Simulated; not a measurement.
# Th4Ag2, PBE: a self-consistent calculation at fixed positions

Program: an electronic-structure code (development build), plane waves with its own PAW datasets. The cell is strained, with displaced atoms. It was generated, and needn't be a real material.

## Input

Lengths are in Å, energies in eV and positions fractional. Keys for the starting density, mixing and convergence are left out.

```yaml
crystal:
  lattice:
    - [0.074013, -0.129562, 5.926236]
    - [3.878029, -3.976227, 3.095334]
    - [3.752343, 3.924554, -2.999196]
  atoms:
    - { symbol: Th, position: [0.66331, 0.480714, 0.785606] }
    - { symbol: Th, position: [0.21168, 0.186244, 0.571821] }
    - { symbol: Th, position: [0.345233, 0.551922, 0.197216] }
    - { symbol: Th, position: [0.798804, 0.809615, 0.508242] }
    - { symbol: Ag, position: [0.223973, 0.034866, 0.987995] }
    - { symbol: Ag, position: [0.778265, 0.95861, 0.044522] }
kpoints:
  mp_grid: { grid: [4, 4, 4], shift: [0.0, 0.0, 0.5] }
magnetization:
  spin_polarized: false
scf:
  occupations: { method: fermi_dirac }
  lower_state_search: "off"
hamiltonian:
  pseudopotentials: { kind: paw }
  xc: pbe
basis:
  ecutwfc: 420
```

## Result

- Free energy: -68115.3554 eV per cell, -11352.5592 eV per atom (its zero depends on the PAW datasets)
- Energy extrapolated to zero smearing: -68115.2328 eV per cell
- Valence electrons: 86
- k-points at the start of the run: 32
- Spin: not polarised

Electrons near each atom are the smooth valence density's integral over a sphere (radii in Å: Th 1.40, Ag 1.40). The spheres may overlap, only waves up to 11 Å⁻¹ are summed, and the values aren't ionic charges.

| Atom | Electrons |
|---|---|
| Th 1 | 8.58 |
| Th 2 | 8.58 |
| Th 3 | 8.58 |
| Th 4 | 8.58 |
| Ag 5 | 18.18 |
| Ag 6 | 18.19 |

Long-wave Fourier components of the smooth valence density, as the integral over the cell of the density times exp(-iG·r), in electrons:

| h k l | d, Å | Re | Im |
|---|---|---|---|
| 0 1 0 | 5.476 | 22.5 | 2.42 |
| 0 0 1 | 5.408 | 21.3 | 0.95 |
| 1 1 -1 | 4.810 | -5.32 | 2.66 |
| 1 1 0 | 4.734 | -3.43 | -1.19 |
| 1 0 -1 | 4.622 | 2.92 | -2.24 |
| 1 0 0 | 4.613 | 1.46 | 0.06 |
| 0 1 -1 | 3.883 | 15.0 | 2.48 |
| 0 1 1 | 3.814 | 26.4 | -1.89 |
| 1 2 -1 | 3.067 | -2.65 | -0.45 |
| 1 2 0 | 3.030 | -20.7 | 1.30 |
| 1 1 -2 | 3.012 | -20.5 | -2.29 |
| 2 1 -1 | 2.960 | -11.3 | -2.92 |
| 1 1 1 | 2.957 | 15.2 | -2.46 |
| 1 0 -2 | 2.949 | 5.85 | 0.29 |

This state isn't known to be the ground state.
